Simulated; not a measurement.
# S16B8Ba4, r2SCAN: a self-consistent calculation at fixed positions

Program: an electronic-structure code (development build), plane waves with its own PAW datasets. The cell is a crystal's, with a point defect. It was generated, and needn't be a real material.

## Input

Lengths are in Å, energies in eV and positions fractional. Keys for the starting density, mixing and convergence are left out.

```yaml
crystal:
  lattice:
    - [6.553784, -0.023467, 0.019185]
    - [-1.138185, -7.713766, -5.520262]
    - [-1.193616, 7.793474, -5.619891]
  atoms:
    - { symbol: S, position: [0.67066, 0.395582, 0.370876] }
    - { symbol: S, position: [0.188729, 0.901811, 0.875912] }
    - { symbol: S, position: [0.451944, 0.114286, 0.156805] }
    - { symbol: S, position: [0.923906, 0.606505, 0.640007] }
    - { symbol: B, position: [0.048487, 0.188536, 0.448646] }
    - { symbol: B, position: [0.542186, 0.672612, 0.959392] }
    - { symbol: B, position: [0.296185, 0.697032, 0.43626] }
    - { symbol: B, position: [0.783439, 0.19197, 0.938105] }
    - { symbol: S, position: [0.924885, 0.482534, 0.433727] }
    - { symbol: B, position: [0.463982, 0.006648, 0.959674] }
    - { symbol: B, position: [0.685856, 0.2038, 0.243945] }
    - { symbol: B, position: [0.215918, 0.693478, 0.735358] }
    - { symbol: S, position: [0.037248, 0.617947, 0.335426] }
    - { symbol: S, position: [0.544852, 0.109128, 0.855315] }
    - { symbol: S, position: [0.784111, 0.101664, 0.358997] }
    - { symbol: S, position: [0.27261, 0.578091, 0.845632] }
    - { symbol: Ba, position: [0.305663, 0.419241, 0.115591] }
    - { symbol: Ba, position: [0.820566, 0.925498, 0.620351] }
    - { symbol: Ba, position: [0.091489, 0.874748, 0.17292] }
    - { symbol: Ba, position: [0.550015, 0.354593, 0.683726] }
    - { symbol: S, position: [0.911977, 0.203324, 0.122664] }
    - { symbol: S, position: [0.403557, 0.709321, 0.61717] }
    - { symbol: S, position: [0.139984, 0.367406, 0.472999] }
    - { symbol: S, position: [0.646518, 0.881496, 0.969348] }
    - { symbol: S, position: [0.706155, 0.558036, 0.994842] }
    - { symbol: B, position: [0.221593, 0.0573, 0.50582] }
    - { symbol: S, position: [0.45527, 0.746382, 0.31525] }
    - { symbol: S, position: [0.963644, 0.247341, 0.827355] }
kpoints:
  mp_grid: { grid: [3, 2, 2], shift: [0.0, 0.5, 0.5] }
magnetization:
  spin_polarized: false
scf:
  occupations: { method: methfessel_paxton, width: 0.0158 }
  lower_state_search: "off"
hamiltonian:
  pseudopotentials: { kind: paw }
  xc: r2scan
basis:
  ecutwfc: 500
```

## Result

- Free energy: -39615.1454 eV per cell, -1414.8266 eV per atom (its zero depends on the PAW datasets)
- Energy extrapolated to zero smearing: -39615.1454 eV per cell
- Valence electrons: 160
- k-points at the start of the run: 6
- Spin: not polarised

Electrons near each atom are the smooth valence density's integral over a sphere (radii in Å: S 1.32, B 1.15, Ba 1.40). The spheres may overlap, only waves up to 11 Å⁻¹ are summed, and the values aren't ionic charges.

| Atom | Electrons |
|---|---|
| S 1 | 6.20 |
| S 2 | 5.55 |
| S 3 | 5.94 |
| S 4 | 5.70 |
| B 5 | 3.38 |
| B 6 | 3.17 |
| B 7 | 3.48 |
| B 8 | 3.59 |
| S 9 | 7.05 |
| B 10 | 3.80 |
| B 11 | 3.81 |
| B 12 | 3.35 |
| S 13 | 5.85 |
| S 14 | 6.08 |
| S 15 | 5.79 |
| S 16 | 5.71 |
| Ba 17 | 7.34 |
| Ba 18 | 7.33 |
| Ba 19 | 7.34 |
| Ba 20 | 7.35 |
| S 21 | 5.61 |
| S 22 | 5.80 |
| S 23 | 6.00 |
| S 24 | 5.64 |
| S 25 | 5.63 |
| B 26 | 2.27 |
| S 27 | 5.54 |
| S 28 | 5.51 |

Long-wave Fourier components of the smooth valence density, as the integral over the cell of the density times exp(-iG·r), in electrons:

| h k l | d, Å | Re | Im |
|---|---|---|---|
| 0 0 1 | 9.099 | 1.08 | -1.75 |
| 0 1 0 | 8.989 | -4.02 | -2.05 |
| 0 1 -1 | 7.753 | 19.0 | -1.79 |
| 1 0 0 | 6.411 | 0.17 | 2.04 |
| 1 0 -1 | 5.726 | -12.0 | 4.47 |
| 1 -1 0 | 5.682 | -15.5 | 8.49 |
| 0 1 1 | 5.566 | 5.83 | -2.17 |
| 1 1 -1 | 4.951 | 3.38 | -0.16 |
| 1 -1 1 | 4.930 | 1.22 | 2.10 |
| 1 0 1 | 4.861 | -14.3 | -6.76 |
| 1 1 0 | 4.854 | 12.6 | 4.86 |
| 1 -1 -1 | 4.716 | 3.60 | -3.37 |
| 0 1 -2 | 4.711 | -3.61 | 2.86 |
| 0 2 -1 | 4.665 | 2.71 | -1.99 |

This state isn't known to be the ground state.
